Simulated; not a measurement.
# Bi4Cm4, PBE: a self-consistent calculation at fixed positions

Program: an electronic-structure code (development build), plane waves with its own PAW datasets. The cell is strained, with displaced atoms. It was generated, and needn't be a real material.

## Input

Lengths are in Å, energies in eV and positions fractional. Keys for the starting density, mixing and convergence are left out.

```yaml
crystal:
  lattice:
    - [-3.115879, 6.095376, 3.1406]
    - [3.311256, -3.024942, 6.431086]
    - [3.206278, 3.058303, 0.069169]
  atoms:
    - { symbol: Bi, position: [0.988967, 0.020129, 0.046808] }
    - { symbol: Bi, position: [0.987537, 0.530002, 0.599434] }
    - { symbol: Bi, position: [0.547954, 0.80488, 0.762013] }
    - { symbol: Bi, position: [0.434538, 0.220965, 0.208796] }
    - { symbol: Cm, position: [0.285059, 0.37877, 0.829064] }
    - { symbol: Cm, position: [0.25643, 0.878858, 0.417817] }
    - { symbol: Cm, position: [0.753529, 0.141417, 0.654868] }
    - { symbol: Cm, position: [0.789748, 0.606519, 0.157713] }
kpoints:
  mp_grid: { grid: [3, 3, 4], shift: [0.0, 0.0, 0.5] }
magnetization:
  spin_polarized: false
scf:
  occupations: { method: fermi_dirac }
  lower_state_search: "off"
hamiltonian:
  pseudopotentials: { kind: paw }
  xc: pbe
basis:
  ecutwfc: 420
```

## Result

- Free energy: -114347.0386 eV per cell, -14293.3798 eV per atom (its zero depends on the PAW datasets)
- Energy extrapolated to zero smearing: -114345.6017 eV per cell
- Valence electrons: 132
- k-points at the start of the run: 18
- Spin: not polarised

Electrons near each atom are the smooth valence density's integral over a sphere (radii in Å: Bi 1.40, Cm 1.40). The spheres may overlap, only waves up to 11 Å⁻¹ are summed, and the values aren't ionic charges.

| Atom | Electrons |
|---|---|
| Bi 1 | 13.03 |
| Bi 2 | 13.21 |
| Bi 3 | 13.03 |
| Bi 4 | 13.22 |
| Cm 5 | 15.60 |
| Cm 6 | 15.54 |
| Cm 7 | 15.56 |
| Cm 8 | 15.60 |

Long-wave Fourier components of the smooth valence density, as its integral over the cell times exp(-iG·r), in electrons:

| h k l | d, Å | Re | Im |
|---|---|---|---|
| 0 1 0 | 7.723 | 4.71 | -2.24 |
| 1 0 0 | 7.162 | 1.81 | 0.49 |
| 1 -1 0 | 5.745 | -1.08 | -6.54 |
| 1 1 0 | 4.866 | -11.5 | 2.53 |
| 0 0 1 | 4.253 | -0.03 | 8.33 |
| 1 0 1 | 4.202 | -4.19 | 1.74 |
| 0 1 1 | 3.885 | 1.96 | -11.2 |
| 0 2 0 | 3.861 | 3.43 | -2.90 |
| 1 -1 1 | 3.696 | -4.80 | -7.19 |
| 1 1 1 | 3.687 | -14.5 | 1.80 |
| 1 -2 0 | 3.660 | -8.13 | 16.6 |
| 0 1 -1 | 3.584 | -7.50 | -1.50 |
| 2 0 0 | 3.581 | -9.83 | 16.1 |
| 2 -1 0 | 3.475 | -7.49 | -10.7 |

This state isn't known to be the ground state.
